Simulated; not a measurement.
# Ti2C2, r2SCAN: a self-consistent calculation at fixed positions

Program: an electronic-structure code (development build), plane waves with its own PAW datasets. The cell is strained, with displaced atoms. It was generated, and needn't be a real material.

## Input

Lengths are in Å, energies in eV and positions fractional. Keys for the starting density, mixing and convergence are left out.

```yaml
crystal:
  lattice:
    - [-1.975097, 0.125081, 2.107008]
    - [2.196616, -0.011595, 2.328527]
    - [-0.136676, 4.356312, 0.113486]
  atoms:
    - { symbol: Ti, position: [0.04164, 0.990657, 0.976222] }
    - { symbol: Ti, position: [0.428877, 0.50862, 0.503224] }
    - { symbol: C, position: [0.9994, 0.969318, 0.506168] }
    - { symbol: C, position: [0.450941, 0.523277, 0.98233] }
kpoints:
  mp_grid: { grid: [6, 6, 4], shift: [0.0, 0.5, 0.0] }
magnetization:
  spin_polarized: false
scf:
  occupations: { method: methfessel_paxton, width: 0.0622 }
  lower_state_search: "off"
hamiltonian:
  pseudopotentials: { kind: paw }
  xc: r2scan
basis:
  ecutwfc: 500
```

## Result

- Free energy: -5514.5447 eV per cell, -1378.6362 eV per atom (its zero depends on the PAW datasets)
- Energy extrapolated to zero smearing: -5514.5447 eV per cell
- Valence electrons: 32
- k-points at the start of the run: 72
- Spin: not polarised

Electrons near each atom are the smooth valence density's integral over a sphere (radii in Å: Ti 1.40, C 1.06). The spheres may overlap, only waves up to 11 Å⁻¹ are summed, and the values aren't ionic charges.

| Atom | Electrons |
|---|---|
| Ti 1 | 11.76 |
| Ti 2 | 11.71 |
| C 3 | 4.03 |
| C 4 | 4.04 |

Long-wave Fourier components of the smooth valence density, as its integral over the cell times exp(-iG·r), in electrons:

| h k l | d, Å | Re | Im |
|---|---|---|---|
| 0 0 1 | 4.344 | -0.11 | 2.06 |
| 0 1 0 | 3.195 | -0.02 | 1.80 |
| 1 0 0 | 2.875 | 0.58 | -5.67 |
| 0 1 -1 | 2.588 | 8.82 | -0.75 |
| 0 1 1 | 2.560 | 8.50 | 0.60 |
| 1 0 1 | 2.496 | 8.08 | 1.15 |
| 1 0 -1 | 2.310 | 6.94 | -0.13 |
| 1 1 0 | 2.206 | 13.5 | 1.55 |
| 0 0 2 | 2.172 | 13.4 | 1.56 |
| 1 -1 0 | 2.074 | 11.6 | 1.16 |
| 1 1 1 | 2.014 | 0.29 | -1.82 |
| 1 1 -1 | 1.923 | 0.14 | -3.62 |
| 1 -1 1 | 1.923 | 0.28 | -1.87 |
| 1 -1 -1 | 1.824 | 0.06 | -3.38 |

This state isn't known to be the ground state.
